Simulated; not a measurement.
# Pr, PBE: a self-consistent calculation at fixed positions

Program: an electronic-structure code (development build), plane waves with its own PAW datasets. The cell is a known structure type with other elements put in, at an estimated volume. It was generated, and needn't be a real material.

## Input

Lengths are in Å, energies in eV and positions fractional. Keys for the starting density, mixing and convergence are left out.

```yaml
crystal:
  lattice:
    - [-2.402569, 2.402569, 2.402569]
    - [2.402569, -2.402569, 2.402569]
    - [2.402569, 2.402569, -2.402569]
  atoms:
    - { symbol: Pr, position: [0.0, 0.0, 0.0] }
kpoints:
  mp_grid: { grid: [5, 5, 5], shift: [0.0, 0.0, 0.0] }
magnetization:
  spin_polarized: false
scf:
  occupations: { method: fermi_dirac }
  lower_state_search: "off"
hamiltonian:
  pseudopotentials: { kind: paw }
  xc: pbe
basis:
  ecutwfc: 420
```

## Result

- Free energy: -6933.1082 eV per cell, -6933.1082 eV per atom (its zero depends on the PAW datasets)
- Energy extrapolated to zero smearing: -6932.8039 eV per cell
- Valence electrons: 13
- k-points at the start of the run: 10
- Spin: not polarised

Electrons near each atom are the smooth valence density's integral over a sphere (radii in Å: Pr 1.40). The spheres may overlap, only waves up to 11 Å⁻¹ are summed, and the values aren't ionic charges.

| Atom | Electrons |
|---|---|
| Pr 1 | 10.29 |

Long-wave Fourier components of the smooth valence density, as its integral over the cell times exp(-iG·r), in electrons:

| h k l | d, Å | Re | Im |
|---|---|---|---|
| 0 0 1 | 3.398 | 6.49 | 0.00 |
| 0 1 0 | 3.398 | 6.49 | 0.00 |
| 0 1 -1 | 3.398 | 6.49 | 0.00 |
| 1 0 0 | 3.398 | 6.49 | 0.00 |
| 1 0 -1 | 3.398 | 6.49 | 0.00 |
| 1 -1 0 | 3.398 | 6.49 | 0.00 |
| 1 1 -1 | 2.403 | 4.05 | 0.00 |
| 1 -1 1 | 2.403 | 4.05 | 0.00 |
| 1 -1 -1 | 2.403 | 4.05 | 0.00 |
| 1 0 1 | 1.962 | 2.41 | 0.00 |
| 1 1 0 | 1.962 | 2.41 | 0.00 |
| 0 1 1 | 1.962 | 2.41 | 0.00 |
| 0 1 -2 | 1.962 | 2.41 | 0.00 |
| 0 2 -1 | 1.962 | 2.41 | 0.00 |

This state isn't known to be the ground state.
